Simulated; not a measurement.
# I4Tl2Ag2, r2SCAN: a self-consistent calculation at fixed positions

Program: an electronic-structure code (development build), plane waves with its own PAW datasets. The cell matches entry 1509391 of the Crystallography Open Database, at 1.001 times its volume per atom.

## Input

Lengths are in Å, energies in eV and positions fractional. Keys for the starting density, mixing and convergence are left out.

```yaml
crystal:
  lattice:
    - [-4.171942, 4.171942, 3.831784]
    - [4.171942, -4.171942, 3.831784]
    - [4.171942, 4.171942, -3.831784]
  atoms:
    - { symbol: I, position: [0.682, 0.182, 0.864] }
    - { symbol: I, position: [0.182, 0.318, 0.5] }
    - { symbol: I, position: [0.318, 0.818, 0.136] }
    - { symbol: I, position: [0.818, 0.682, 0.5] }
    - { symbol: Tl, position: [0.25, 0.25, 0.0] }
    - { symbol: Tl, position: [0.75, 0.75, 0.0] }
    - { symbol: Ag, position: [0.25, 0.75, 0.5] }
    - { symbol: Ag, position: [0.75, 0.25, 0.5] }
kpoints:
  mp_grid: { grid: [3, 3, 3], shift: [0.0, 0.0, 0.0] }
magnetization:
  spin_polarized: false
scf:
  occupations: { method: fermi_dirac }
  lower_state_search: "off"
hamiltonian:
  pseudopotentials: { kind: paw }
  xc: r2scan
basis:
  ecutwfc: 500
```

## Result

- Free energy: -68241.4257 eV per cell, -8530.1782 eV per atom (its zero depends on the PAW datasets)
- Energy extrapolated to zero smearing: -68241.4256 eV per cell
- Valence electrons: 132
- k-points at the start of the run: 6
- Spin: not polarised

Electrons near each atom are the smooth valence density's integral over a sphere (radii in Å: I 1.40, Tl 1.40, Ag 1.40). The spheres may overlap, only waves up to 11 Å⁻¹ are summed, and the values aren't ionic charges.

| Atom | Electrons |
|---|---|
| I 1 | 15.10 |
| I 2 | 15.10 |
| I 3 | 15.10 |
| I 4 | 15.10 |
| Tl 5 | 11.13 |
| Tl 6 | 11.13 |
| Ag 7 | 17.95 |
| Ag 8 | 17.95 |

Long-wave Fourier components of the smooth valence density, as its integral over the cell times exp(-iG·r), in electrons:

| h k l | d, Å | Re | Im |
|---|---|---|---|
| 0 0 1 | 5.900 | -22.5 | 0.00 |
| 1 -1 0 | 5.900 | -22.5 | 0.00 |
| 1 -1 1 | 4.172 | 15.0 | 0.00 |
| 1 -1 -1 | 4.172 | 15.0 | 0.00 |
| 1 1 -1 | 3.832 | 2.24 | 0.00 |
| 0 1 1 | 3.355 | 30.4 | 0.00 |
| 0 1 -2 | 3.355 | -30.4 | 0.00 |
| 1 0 1 | 3.355 | -30.4 | 0.00 |
| 1 0 -2 | 3.355 | 30.4 | 0.00 |
| 1 -2 0 | 3.355 | -30.4 | 0.00 |
| 1 -2 1 | 3.355 | 30.4 | 0.00 |
| 2 -1 0 | 3.355 | 30.4 | 0.00 |
| 2 -1 -1 | 3.355 | -30.4 | 0.00 |
| 0 2 -1 | 3.213 | 4.35 | 0.00 |

This state isn't known to be the ground state.
